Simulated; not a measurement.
# Li4Y4F15, r2SCAN: a self-consistent calculation at fixed positions

Program: an electronic-structure code (development build), plane waves with its own PAW datasets. The cell is a crystal's, with a point defect. It was generated, and needn't be a real material. It carries a charge of -2 e.

## Input

Lengths are in Å, energies in eV and positions fractional. Keys for the starting density, mixing and convergence are left out.

```yaml
crystal:
  lattice:
    - [-2.5016, 2.488671, 5.188261]
    - [5.010285, -0.063348, 0.033248]
    - [2.374903, 7.347605, -5.192174]
  atoms:
    - { symbol: Li, position: [0.313276, 0.125393, 0.062073] }
    - { symbol: Li, position: [0.816318, 0.132649, 0.568907] }
    - { symbol: Li, position: [0.19993, 0.886077, 0.439763] }
    - { symbol: Li, position: [0.688866, 0.877821, 0.93507] }
    - { symbol: "Y", position: [0.059939, 0.62512, 0.810243] }
    - { symbol: "Y", position: [0.56784, 0.63448, 0.309643] }
    - { symbol: "Y", position: [0.438112, 0.387292, 0.684361] }
    - { symbol: "Y", position: [0.942697, 0.378664, 0.187122] }
    - { symbol: F, position: [0.102302, 0.76231, 0.021318] }
    - { symbol: F, position: [0.595522, 0.767345, 0.515642] }
    - { symbol: F, position: [0.423471, 0.958979, 0.839715] }
    - { symbol: F, position: [0.908672, 0.955356, 0.340685] }
    - { symbol: F, position: [0.2686, 0.325482, 0.194723] }
    - { symbol: F, position: [0.775115, 0.328416, 0.69211] }
    - { symbol: F, position: [0.193288, 0.621466, 0.620154] }
    - { symbol: F, position: [0.702157, 0.617524, 0.118215] }
    - { symbol: F, position: [0.396592, 0.23624, 0.481085] }
    - { symbol: F, position: [0.900138, 0.242109, 0.980933] }
    - { symbol: F, position: [0.078769, 0.032402, 0.656529] }
    - { symbol: F, position: [0.587929, 0.036054, 0.15636] }
    - { symbol: F, position: [0.231918, 0.686216, 0.312802] }
    - { symbol: F, position: [0.733683, 0.686116, 0.800545] }
    - { symbol: F, position: [0.300442, 0.370411, 0.887169] }
kpoints:
  mp_grid: { grid: [3, 4, 2], shift: [0.0, 0.5, 0.5] }
magnetization:
  spin_polarized: false
scf:
  occupations: { method: gaussian, width: 0.0368 }
  lower_state_search: "off"
hamiltonian:
  pseudopotentials: { kind: paw }
  xc: r2scan
total_charge: -2
basis:
  ecutwfc: 500
```

## Result

- Free energy: -28427.0592 eV per cell, -1235.9591 eV per atom (its zero depends on the PAW datasets)
- Energy extrapolated to zero smearing: -28427.0512 eV per cell
- Valence electrons: 163
- k-points at the start of the run: 12
- Spin: not polarised

Electrons near each atom are the smooth valence density's integral over a sphere (radii in Å: Li 1.40, Y 1.40, F 0.96). The spheres may overlap, only waves up to 11 Å⁻¹ are summed, and the values aren't ionic charges.

| Atom | Electrons |
|---|---|
| Li 1 | 4.21 |
| Li 2 | 3.87 |
| Li 3 | 4.32 |
| Li 4 | 4.12 |
| Y 5 | 9.44 |
| Y 6 | 9.35 |
| Y 7 | 9.35 |
| Y 8 | 9.33 |
| F 9 | 6.84 |
| F 10 | 6.84 |
| F 11 | 6.82 |
| F 12 | 6.84 |
| F 13 | 6.85 |
| F 14 | 6.86 |
| F 15 | 6.84 |
| F 16 | 6.83 |
| F 17 | 6.84 |
| F 18 | 6.85 |
| F 19 | 6.83 |
| F 20 | 6.84 |
| F 21 | 6.84 |
| F 22 | 6.86 |
| F 23 | 6.83 |

Long-wave Fourier components of the smooth valence density, as the integral over the cell of the density times exp(-iG·r), in electrons:

| h k l | d, Å | Re | Im |
|---|---|---|---|
| 0 0 1 | 8.894 | 4.26 | 4.42 |
| 1 0 0 | 5.669 | -1.35 | -5.32 |
| 1 0 -1 | 5.205 | 5.49 | 2.59 |
| 0 1 0 | 4.537 | -13.1 | 5.53 |
| 1 -1 -1 | 4.490 | -24.7 | 1.78 |
| 0 0 2 | 4.447 | -17.8 | -6.78 |
| 1 0 1 | 4.445 | 15.0 | 6.25 |
| 1 -1 0 | 4.396 | 4.59 | 3.55 |
| 0 1 1 | 4.332 | -0.64 | -7.07 |
| 1 0 -2 | 3.836 | -6.38 | 0.65 |
| 0 1 -1 | 3.803 | -5.84 | -0.77 |
| 1 -1 -2 | 3.708 | 3.04 | -5.00 |
| 1 -1 1 | 3.554 | -0.46 | -5.26 |
| 0 1 2 | 3.465 | -1.86 | 3.85 |

This state isn't known to be the ground state.
